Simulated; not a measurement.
# N2Br2H8, r2SCAN: a self-consistent calculation at fixed positions

Program: an electronic-structure code (development build), plane waves with its own PAW datasets. The cell is strained, with displaced atoms. It was generated, and needn't be a real material.

## Input

Lengths are in Å, energies in eV and positions fractional. Keys for the starting density, mixing and convergence are left out.

```yaml
crystal:
  lattice:
    - [5.958042, 0.115966, -0.098386]
    - [0.115966, 5.864022, -0.049903]
    - [-0.069847, -0.035427, 4.136254]
  atoms:
    - { symbol: "N", position: [0.000537, 0.993915, 0.044893] }
    - { symbol: "N", position: [0.519568, 0.481922, 0.992495] }
    - { symbol: Br, position: [0.010864, 0.481289, 0.436697] }
    - { symbol: Br, position: [0.533572, 0.975938, 0.530274] }
    - { symbol: H, position: [0.984104, 0.143569, 0.152225] }
    - { symbol: H, position: [0.360512, 0.50411, 0.119972] }
    - { symbol: H, position: [0.00114, 0.857132, 0.144509] }
    - { symbol: H, position: [0.655353, 0.468874, 0.147932] }
    - { symbol: H, position: [0.497072, 0.346408, 0.837637] }
    - { symbol: H, position: [0.844537, 0.988784, 0.83256] }
    - { symbol: H, position: [0.50017, 0.650976, 0.839014] }
    - { symbol: H, position: [0.140393, 0.985644, 0.849212] }
kpoints:
  mp_grid: { grid: [3, 3, 4], shift: [0.0, 0.0, 0.0] }
magnetization:
  spin_polarized: false
scf:
  occupations: { method: tetrahedron }
  lower_state_search: "off"
hamiltonian:
  pseudopotentials: { kind: paw }
  xc: r2scan
total_charge: -1
basis:
  ecutwfc: 500
```

## Result

- Free energy: -6482.4462 eV per cell, -540.2038 eV per atom (its zero depends on the PAW datasets)
- Valence electrons: 33
- k-points at the start of the run: 19
- Spin: not polarised

Electrons near each atom are the smooth valence density's integral over a sphere (radii in Å: N 1.02, Br 1.40, H 0.66). The spheres may overlap, only waves up to 11 Å⁻¹ are summed, and the values aren't ionic charges.

| Atom | Electrons |
|---|---|
| N 1 | 5.57 |
| N 2 | 5.52 |
| Br 3 | 6.17 |
| Br 4 | 6.14 |
| H 5 | 1.02 |
| H 6 | 0.81 |
| H 7 | 1.18 |
| H 8 | 0.94 |
| H 9 | 0.94 |
| H 10 | 0.64 |
| H 11 | 0.70 |
| H 12 | 0.71 |

Long-wave Fourier components of the smooth valence density, as its integral over the cell times exp(-iG·r), in electrons:

| h k l | d, Å | Re | Im |
|---|---|---|---|
| 1 0 0 | 5.952 | 0.18 | 1.47 |
| 0 1 0 | 5.860 | 0.17 | -0.14 |
| 1 1 0 | 4.259 | 2.57 | 0.34 |
| 0 0 1 | 4.134 | 2.60 | -1.60 |
| 1 -1 0 | 4.097 | 2.54 | 1.21 |
| 1 0 -1 | 3.449 | 0.18 | 4.04 |
| 0 1 -1 | 3.404 | 0.10 | -1.95 |
| 0 1 1 | 3.353 | -0.71 | 1.11 |
| 1 0 1 | 3.344 | -0.19 | -4.12 |
| 1 1 -1 | 3.020 | 14.1 | 0.42 |
| 2 0 0 | 2.976 | 13.7 | -2.29 |
| 0 2 0 | 2.930 | 13.5 | 2.84 |
| 1 -1 -1 | 2.927 | 13.0 | -2.34 |
| 1 1 1 | 2.916 | 13.2 | -0.10 |

This state isn't known to be the ground state.
